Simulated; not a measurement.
# F6FeSn, PBE +U: a self-consistent calculation at fixed positions

Program: an electronic-structure code (development build), plane waves with its own PAW datasets. The cell is strained, with displaced atoms. It was generated, and needn't be a real material.

## Input

Lengths are in Å, energies in eV and positions fractional. Keys for the starting density, mixing and convergence are left out.

```yaml
crystal:
  lattice:
    - [5.072787, 0.085811, 0.167439]
    - [-2.462079, 4.490397, -0.109843]
    - [-2.362685, 1.441363, 4.465526]
  atoms:
    - { symbol: F, position: [0.399786, 0.985349, 0.267919] }
    - { symbol: F, position: [0.994627, 0.176742, 0.255403] }
    - { symbol: F, position: [0.810814, 0.586861, 0.23702] }
    - { symbol: F, position: [0.575125, 0.009292, 0.728576] }
    - { symbol: F, position: [0.000535, 0.782005, 0.770375] }
    - { symbol: F, position: [0.197605, 0.429185, 0.748344] }
    - { symbol: Fe, position: [0.490067, 0.514707, 0.489451] }
    - { symbol: Sn, position: [0.995272, 0.986913, 0.992193] }
kpoints:
  mp_grid: { grid: [4, 4, 4], shift: [0.0, 0.5, 0.5] }
magnetization:
  spin_polarized: true
scf:
  occupations: { method: fermi_dirac }
hamiltonian:
  pseudopotentials: { kind: paw }
  xc: pbe
  hubbard: { projectors: atomic, sites: [{ species: Fe, l: d, u_eff: 1.01 }] }
basis:
  ecutwfc: 420
```

## Result

- Free energy: -15353.7870 eV per cell, -1919.2234 eV per atom (its zero depends on the PAW datasets)
- Energy extrapolated to zero smearing: -15353.7859 eV per cell
- Valence electrons: 72
- k-points at the start of the run: 32
- Spin: collinear
- Total spin moment of the cell: about 4.0 μB

Electrons near each atom are the smooth valence density's integral over a sphere (radii in Å: F 0.96, Fe 1.40, Sn 1.40). The spheres may overlap, only waves up to 11 Å⁻¹ are summed, and the values aren't ionic charges. The spin moments are the program's own, from other spheres that don't overlap.

| Atom | Electrons | Spin moment, μB |
|---|---|---|
| F 1 | 6.72 | 0.02 |
| F 2 | 6.70 | 0.02 |
| F 3 | 6.74 | 0.02 |
| F 4 | 6.69 | 0.02 |
| F 5 | 6.74 | 0.01 |
| F 6 | 6.69 | 0.04 |
| Fe 7 | 14.50 | 3.54 |
| Sn 8 | 13.03 | 0.00 |

Eigenvalues of the Hubbard occupation matrices (spin up; spin down):

- Fe 7 3d: 1.00 1.00 1.00 1.00 1.00; 0.03 0.04 0.08 0.13 0.99

Long-wave Fourier components of the smooth valence density, as its integral over the cell times exp(-iG·r), in electrons:

| h k l | d, Å | Re | Im |
|---|---|---|---|
| 0 0 1 | 4.550 | -3.30 | -0.43 |
| 1 0 0 | 4.328 | 3.41 | -1.27 |
| 0 1 0 | 4.318 | 2.72 | 3.30 |
| 1 -1 -1 | 4.077 | 4.70 | -1.65 |
| 1 -1 0 | 3.783 | 16.2 | 0.38 |
| 0 1 1 | 3.752 | 15.1 | 0.30 |
| 1 0 -1 | 3.662 | 18.2 | 1.17 |
| 1 0 1 | 2.786 | 24.4 | 1.73 |
| 0 1 -1 | 2.744 | 20.4 | 1.15 |
| 1 1 0 | 2.634 | 5.29 | 0.80 |
| 1 -1 -2 | 2.608 | 20.3 | -0.68 |
| 1 -2 -1 | 2.556 | 7.54 | 1.55 |
| 2 -1 -1 | 2.531 | 1.33 | -0.05 |
| 1 -1 1 | 2.382 | -6.57 | -4.79 |

This state isn't known to be the ground state.
